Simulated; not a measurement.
# BaB2O5Cu, PBE0: a self-consistent calculation at fixed positions

Program: an electronic-structure code (development build), plane waves with its own PAW datasets. The cell is strained, with displaced atoms. It was generated, and needn't be a real material.

## Input

Lengths are in Å, energies in eV and positions fractional. Keys for the starting density, mixing and convergence are left out.

```yaml
crystal:
  lattice:
    - [3.311307, 4.479516, -0.024434]
    - [3.255244, -4.439847, 0.015945]
    - [0.435239, 0.019993, -3.905048]
  atoms:
    - { symbol: Ba, position: [0.994966, 0.01384, 0.997279] }
    - { symbol: B, position: [0.502504, 0.856895, 0.575659] }
    - { symbol: B, position: [0.113099, 0.511841, 0.419642] }
    - { symbol: O, position: [0.201947, 0.76112, 0.507815] }
    - { symbol: O, position: [0.540511, 0.089324, 0.760031] }
    - { symbol: O, position: [0.935306, 0.439755, 0.258813] }
    - { symbol: O, position: [0.666786, 0.775775, 0.52] }
    - { symbol: O, position: [0.227311, 0.339753, 0.478779] }
    - { symbol: Cu, position: [0.623245, 0.409634, 0.48013] }
kpoints:
  mp_grid: { grid: [2, 3, 3], shift: [0, 0, 0] }
magnetization:
  spin_polarized: false
scf:
  occupations: { method: fermi_dirac, width: 0.049 }
hamiltonian:
  pseudopotentials: { kind: paw }
  xc: pbe0
basis:
  ecutwfc: 420
```

## Result

The hybrid ran on the mesh above. Its free energy and density were then corrected to a 4×4×5 mesh, by adding the change that a PBE run showed between the two meshes.

- Free energy: -15730.1701 eV per cell, -1747.7967 eV per atom (its zero depends on the PAW datasets)
- Valence electrons: 65
- k-points at the start of the run: 10
- Spin: not polarised

Electrons near each atom are the smooth valence density's integral over a sphere (radii in Å: Ba 1.40, B 1.15, O 0.95, Cu 1.40). The spheres may overlap, only waves up to 11 Å⁻¹ are summed, and the values aren't ionic charges.

| Atom | Electrons |
|---|---|
| Ba 1 | 7.37 |
| B 2 | 5.44 |
| B 3 | 6.60 |
| O 4 | 5.92 |
| O 5 | 5.79 |
| O 6 | 6.11 |
| O 7 | 6.14 |
| O 8 | 5.94 |
| Cu 9 | 19.00 |

Long-wave Fourier components of the smooth valence density, as the integral over the cell of the density times exp(-iG·r), in electrons:

| h k l | d, Å | Re | Im |
|---|---|---|---|
| 1 0 0 | 5.295 | -6.59 | 8.38 |
| 0 1 0 | 5.238 | -10.6 | -6.78 |
| 1 -1 0 | 4.459 | -0.37 | -9.69 |
| 0 0 1 | 3.904 | -29.0 | -1.73 |
| 1 0 1 | 3.297 | 15.4 | -13.5 |
| 0 1 1 | 3.266 | 16.9 | 12.8 |
| 1 1 0 | 3.262 | 5.98 | -1.84 |
| 0 1 -1 | 3.011 | 19.8 | -9.82 |
| 1 0 -1 | 3.007 | 13.1 | 4.18 |
| 1 -1 1 | 2.951 | -1.78 | 8.45 |
| 1 -1 -1 | 2.925 | -0.84 | 8.84 |
| 2 -1 0 | 2.717 | 7.14 | 12.8 |
| 1 -2 0 | 2.694 | 6.96 | 11.5 |
| 1 1 1 | 2.654 | -11.3 | 0.67 |

This state isn't known to be the ground state.
